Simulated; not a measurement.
# CeAg2In, r2SCAN +U with spin-orbit coupling: a self-consistent calculation at fixed positions

Program: an electronic-structure code (development build), plane waves with its own PAW datasets. The cell is a known structure type with other elements put in, at an estimated volume. It was generated, and needn't be a real material.

## Input

Lengths are in Å, energies in eV and positions fractional. Keys for the starting density, mixing and convergence are left out.

```yaml
crystal:
  lattice:
    - [0.0, 3.554829, 3.554829]
    - [3.554829, 0.0, 3.554829]
    - [3.554829, 3.554829, 0.0]
  atoms:
    - { symbol: Ce, position: [0.5, 0.5, 0.5], spin: 1, spin_axis: [0.70711, 0.70711, 0.0] }
    - { symbol: Ag, position: [0.25, 0.25, 0.25] }
    - { symbol: Ag, position: [0.75, 0.75, 0.75] }
    - { symbol: In, position: [0.0, 0.0, 0.0] }
kpoints:
  mp_grid: { grid: [5, 5, 5], shift: [0.0, 0.0, 0.0] }
magnetization:
  noncollinear: true
  spin_orbit: true
scf:
  occupations: { method: gaussian, width: 0.0924 }
hamiltonian:
  pseudopotentials: { kind: paw_fr }
  xc: r2scan
  hubbard:
    projectors: all-electron-ortho-atomic
    sites: [{ species: Ce, l: f, u_eff: 3.75 }]
basis:
  ecutwfc: 500
```

## Result

- Free energy: -27370.9735 eV per cell, -6842.7434 eV per atom (its zero depends on the PAW datasets)
- Energy extrapolated to zero smearing: -27370.9705 eV per cell
- Valence electrons: 63
- k-points at the start of the run: 27
- Spin: spinor wavefunctions
- Total spin moment of the cell: about (0.8, 0.8, 0.0) μB

Electrons near each atom are the smooth valence density's integral over a sphere (radii in Å: Ce 1.40, Ag 1.40, In 1.40). The spheres may overlap, only waves up to 11 Å⁻¹ are summed, and the values aren't ionic charges. The spin moments are the program's own, under a smooth weight round each atom that overlaps its neighbours', so an atom can show some of a neighbour's spin and they needn't add up to the total.

| Atom | Electrons | Spin moment (x, y, z), μB |
|---|---|---|
| Ce 1 | 9.33 | 0.65, 0.65, 0.00 |
| Ag 2 | 18.13 | 0.01, 0.01, 0.00 |
| Ag 3 | 18.13 | 0.01, 0.01, 0.00 |
| In 4 | 11.46 | 0.00, 0.00, 0.00 |

Eigenvalues of the Hubbard occupation matrices (spin and orbital together):

- Ce 1 4f: 0.01 0.01 0.01 0.01 0.01 0.01 0.01 0.01 0.01 0.01 0.01 0.01 0.01 0.99

Long-wave Fourier components of the smooth valence density, as its integral over the cell times exp(-iG·r), in electrons:

| h k l | d, Å | Re | Im |
|---|---|---|---|
| 0 0 1 | 4.105 | 2.63 | 0.00 |
| 0 1 0 | 4.105 | 2.63 | 0.00 |
| 1 0 0 | 4.105 | 2.63 | 0.00 |
| 1 1 1 | 4.105 | 2.63 | 0.00 |
| 0 1 1 | 3.555 | -13.7 | 0.00 |
| 1 0 1 | 3.555 | -13.7 | 0.00 |
| 1 1 0 | 3.555 | -13.7 | 0.00 |
| 0 1 -1 | 2.514 | 31.2 | 0.00 |
| 1 0 -1 | 2.514 | 31.2 | 0.00 |
| 1 1 2 | 2.514 | 31.2 | 0.00 |
| 1 2 1 | 2.514 | 31.2 | 0.00 |
| 1 -1 0 | 2.514 | 31.2 | 0.00 |
| 2 1 1 | 2.514 | 31.2 | 0.00 |
| 0 1 2 | 2.144 | 3.16 | 0.00 |

This state isn't known to be the ground state. An open f shell has many self-consistent states, and a run often ends in a higher one.
